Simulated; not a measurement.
# CoAu2Si2, PBE: a self-consistent calculation at fixed positions

Program: an electronic-structure code (development build), plane waves with its own PAW datasets. The cell is a known structure type with other elements put in, then strained and with its atoms displaced. It was generated, and needn't be a real material.

## Input

Lengths are in Å, energies in eV and positions fractional. Keys for the starting density, mixing and convergence are left out.

```yaml
crystal:
  lattice:
    - [0.00321, 4.268879, 0.06956]
    - [4.101547, 0.00321, 0.091281]
    - [1.946518, 2.055374, -4.8413]
  atoms:
    - { symbol: Co, position: [0.022364, 0.973182, 0.010984] }
    - { symbol: Au, position: [0.739131, 0.208791, 0.530262] }
    - { symbol: Au, position: [0.248077, 0.753655, 0.506638] }
    - { symbol: Si, position: [0.39526, 0.376419, 0.26624] }
    - { symbol: Si, position: [0.601361, 0.633609, 0.753266] }
kpoints:
  mp_grid: { grid: [5, 5, 4], shift: [0.5, 0.0, 0.0] }
magnetization:
  spin_polarized: false
scf:
  occupations: { method: fermi_dirac }
  lower_state_search: "off"
hamiltonian:
  pseudopotentials: { kind: paw }
  xc: pbe
basis:
  ecutwfc: 420
```

## Result

- Free energy: -32692.9013 eV per cell, -6538.5803 eV per atom (its zero depends on the PAW datasets)
- Energy extrapolated to zero smearing: -32692.7941 eV per cell
- Valence electrons: 63
- k-points at the start of the run: 51
- Spin: not polarised

Electrons near each atom are the smooth valence density's integral over a sphere (radii in Å: Co 1.39, Au 1.40, Si 1.40). The spheres may overlap, only waves up to 11 Å⁻¹ are summed, and the values aren't ionic charges.

| Atom | Electrons |
|---|---|
| Co 1 | 15.95 |
| Au 2 | 18.23 |
| Au 3 | 18.22 |
| Si 4 | 3.69 |
| Si 5 | 3.87 |

Long-wave Fourier components of the smooth valence density, as its integral over the cell times exp(-iG·r), in electrons:

| h k l | d, Å | Re | Im |
|---|---|---|---|
| 0 0 1 | 4.916 | -16.1 | 2.59 |
| 1 0 0 | 3.962 | 10.1 | -2.06 |
| 1 0 1 | 3.869 | 10.3 | -2.72 |
| 0 1 0 | 3.843 | 15.2 | 2.90 |
| 0 1 1 | 3.726 | 9.56 | 1.60 |
| 1 1 1 | 2.957 | -8.50 | -1.67 |
| 1 -1 0 | 2.955 | -9.01 | -1.92 |
| 1 0 -1 | 2.641 | 14.7 | -0.46 |
| 0 1 -1 | 2.616 | 8.01 | 1.76 |
| 1 1 0 | 2.597 | 31.4 | 3.47 |
| 1 0 2 | 2.559 | 14.3 | -3.73 |
| 1 -1 1 | 2.543 | 29.4 | -8.01 |
| 1 -1 -1 | 2.523 | 30.7 | -2.01 |
| 0 1 2 | 2.507 | 11.9 | 0.26 |

This state isn't known to be the ground state.
